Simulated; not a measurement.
# Fe2B2Gd, a composed functional: a self-consistent calculation at fixed positions

Program: an electronic-structure code (development build), plane waves with its own PAW datasets. The cell is a known structure type with other elements put in, then strained and with its atoms displaced. It was generated, and needn't be a real material.

## Input

Lengths are in Å, energies in eV and positions fractional. Keys for the starting density, mixing and convergence are left out.

```yaml
crystal:
  lattice:
    - [-0.010448, 3.690519, 0.004593]
    - [3.679603, -0.010448, -0.009533]
    - [1.847275, 1.833919, -4.911722]
  atoms:
    - { symbol: Fe, position: [0.763039, 0.270464, 0.475146], spin: 4.0 }
    - { symbol: Fe, position: [0.246326, 0.76165, 0.462751], spin: 4.0 }
    - { symbol: B, position: [0.384632, 0.351408, 0.236446] }
    - { symbol: B, position: [0.616978, 0.648057, 0.751799] }
    - { symbol: Gd, position: [0.033597, 0.989067, 0.992114], spin: 7.0 }
kpoints:
  mp_grid: { grid: [5, 5, 4], shift: [0, 0, 0] }
magnetization:
  spin_polarized: true
scf:
  occupations: { method: fermi_dirac }
hamiltonian:
  pseudopotentials: { kind: paw }
  xc:
    exchange: pbe
    correlation: pbe
    exx: [{ coeff: 0.317, omega: 0.724 }, { coeff: 0.091 }]
basis:
  ecutwfc: 420
```

## Result

- Free energy: -18604.9511 eV per cell, -3720.9902 eV per atom (its zero depends on the PAW datasets)
- Energy extrapolated to zero smearing: -18604.9160 eV per cell
- Valence electrons: 56
- k-points at the start of the run: 51
- Spin: collinear
- Total spin moment of the cell: about 12.7 μB

Electrons near each atom are the smooth valence density's integral over a sphere (radii in Å: Fe 1.40, B 1.15, Gd 1.40). The spheres may overlap, only waves up to 11 Å⁻¹ are summed, and the values aren't ionic charges. The spin moments are the program's own, from other spheres that don't overlap.

| Atom | Electrons | Spin moment, μB |
|---|---|---|
| Fe 1 | 15.85 | 3.04 |
| Fe 2 | 15.87 | 2.98 |
| B 3 | 2.82 | -0.21 |
| B 4 | 2.62 | -0.22 |
| Gd 5 | 15.78 | 6.99 |

Long-wave Fourier components of the smooth valence density, as its integral over the cell times exp(-iG·r), in electrons:

| h k l | d, Å | Re | Im |
|---|---|---|---|
| 0 0 1 | 4.909 | -12.8 | -4.68 |
| 1 0 0 | 3.457 | 10.2 | -2.49 |
| 1 0 1 | 3.452 | 6.88 | -2.33 |
| 0 1 1 | 3.451 | 10.4 | 1.43 |
| 0 1 0 | 3.440 | 8.92 | 0.86 |
| 1 -1 0 | 2.613 | -9.98 | -4.01 |
| 1 1 1 | 2.598 | -9.49 | -2.09 |
| 0 0 2 | 2.455 | 24.9 | 8.30 |
| 0 1 2 | 2.452 | 7.30 | 0.91 |
| 1 0 -1 | 2.452 | 9.11 | -2.20 |
| 1 0 2 | 2.446 | 12.1 | 0.08 |
| 0 1 -1 | 2.439 | 9.68 | 0.16 |
| 1 -1 -1 | 2.312 | 26.7 | -4.86 |
| 1 -1 1 | 2.301 | 25.6 | 3.17 |

This state isn't known to be the ground state.
